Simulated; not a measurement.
# K4Ni2O4, r2SCAN +U: a self-consistent calculation at fixed positions

Program: an electronic-structure code (development build), plane waves with its own PAW datasets. The cell matches entry 1530497 of the Crystallography Open Database, at 1.014 times its volume per atom.

## Input

Lengths are in Å, energies in eV and positions fractional. Keys for the starting density, mixing and convergence are left out.

```yaml
crystal:
  lattice:
    - [-1.98571429, 1.98571429, 6.44945213]
    - [3.97142859, -3.97142859, 12.89890427]
    - [1.98571429, 1.98571429, -6.44945213]
  atoms:
    - { symbol: K, position: [0.6574, 0.3287, 0.0] }
    - { symbol: K, position: [0.6574, 0.8287, 0.0] }
    - { symbol: K, position: [0.3426, 0.1713, 0.0] }
    - { symbol: K, position: [0.3426, 0.6713, 0.0] }
    - { symbol: Ni, position: [0.0, 0.0, 0.0] }
    - { symbol: Ni, position: [0.0, 0.5, 0.0] }
    - { symbol: O, position: [0.8686, 0.4343, 0.0] }
    - { symbol: O, position: [0.8686, 0.9343, 0.0] }
    - { symbol: O, position: [0.1314, 0.0657, 0.0] }
    - { symbol: O, position: [0.1314, 0.5657, 0.0] }
kpoints:
  mp_grid: { grid: [5, 3, 6], shift: [0.0, 0.5, 0.0] }
magnetization:
  spin_polarized: true
scf:
  occupations: { method: fermi_dirac }
hamiltonian:
  pseudopotentials: { kind: paw }
  xc: r2scan
  hubbard: { projectors: atomic, sites: [{ species: Ni, l: d, u_eff: 2.93 }] }
basis:
  ecutwfc: 500
```

## Result

- Free energy: -20135.7296 eV per cell, -2013.5730 eV per atom (its zero depends on the PAW datasets)
- Energy extrapolated to zero smearing: -20135.7296 eV per cell
- Valence electrons: 96
- k-points at the start of the run: 46 (the crystal's symmetry wasn't imposed)
- Spin: collinear
- Total spin moment of the cell: about 0.0 μB

Electrons near each atom are the smooth valence density's integral over a sphere (radii in Å: K 1.40, Ni 1.38, O 0.95). The spheres may overlap, only waves up to 11 Å⁻¹ are summed, and the values aren't ionic charges. The spin moments are the program's own, from other spheres that don't overlap.

| Atom | Electrons | Spin moment, μB |
|---|---|---|
| K 1 | 7.85 | 0.00 |
| K 2 | 7.85 | 0.00 |
| K 3 | 7.85 | 0.00 |
| K 4 | 7.85 | 0.00 |
| Ni 5 | 18.57 | -1.35 |
| Ni 6 | 18.57 | 1.35 |
| O 7 | 5.67 | 0.26 |
| O 8 | 5.67 | -0.26 |
| O 9 | 5.67 | -0.26 |
| O 10 | 5.67 | 0.26 |

Long-wave Fourier components of the smooth valence density, as its integral over the cell times exp(-iG·r), in electrons:

| h k l | d, Å | Re | Im |
|---|---|---|---|
| 1 2 -1 | 6.449 | 19.4 | 0.00 |
| 0 2 0 | 3.796 | 30.3 | 0.00 |
| 1 0 -1 | 3.796 | 30.3 | 0.00 |
| 0 2 -1 | 3.796 | 30.3 | 0.00 |
| 1 0 0 | 3.796 | 30.3 | 0.00 |
| 2 4 -2 | 3.225 | -5.95 | 0.00 |
| 1 4 -1 | 2.917 | 31.9 | 0.00 |
| 1 4 -2 | 2.917 | 31.9 | 0.00 |
| 2 2 -2 | 2.917 | 31.9 | 0.00 |
| 2 2 -1 | 2.917 | 31.9 | 0.00 |
| 1 -2 0 | 2.808 | 62.2 | 0.00 |
| 0 0 1 | 2.808 | 62.2 | 0.00 |
| 0 4 -1 | 2.575 | 16.5 | 0.00 |
| 2 0 -1 | 2.575 | 16.5 | 0.00 |

This state isn't known to be the ground state.
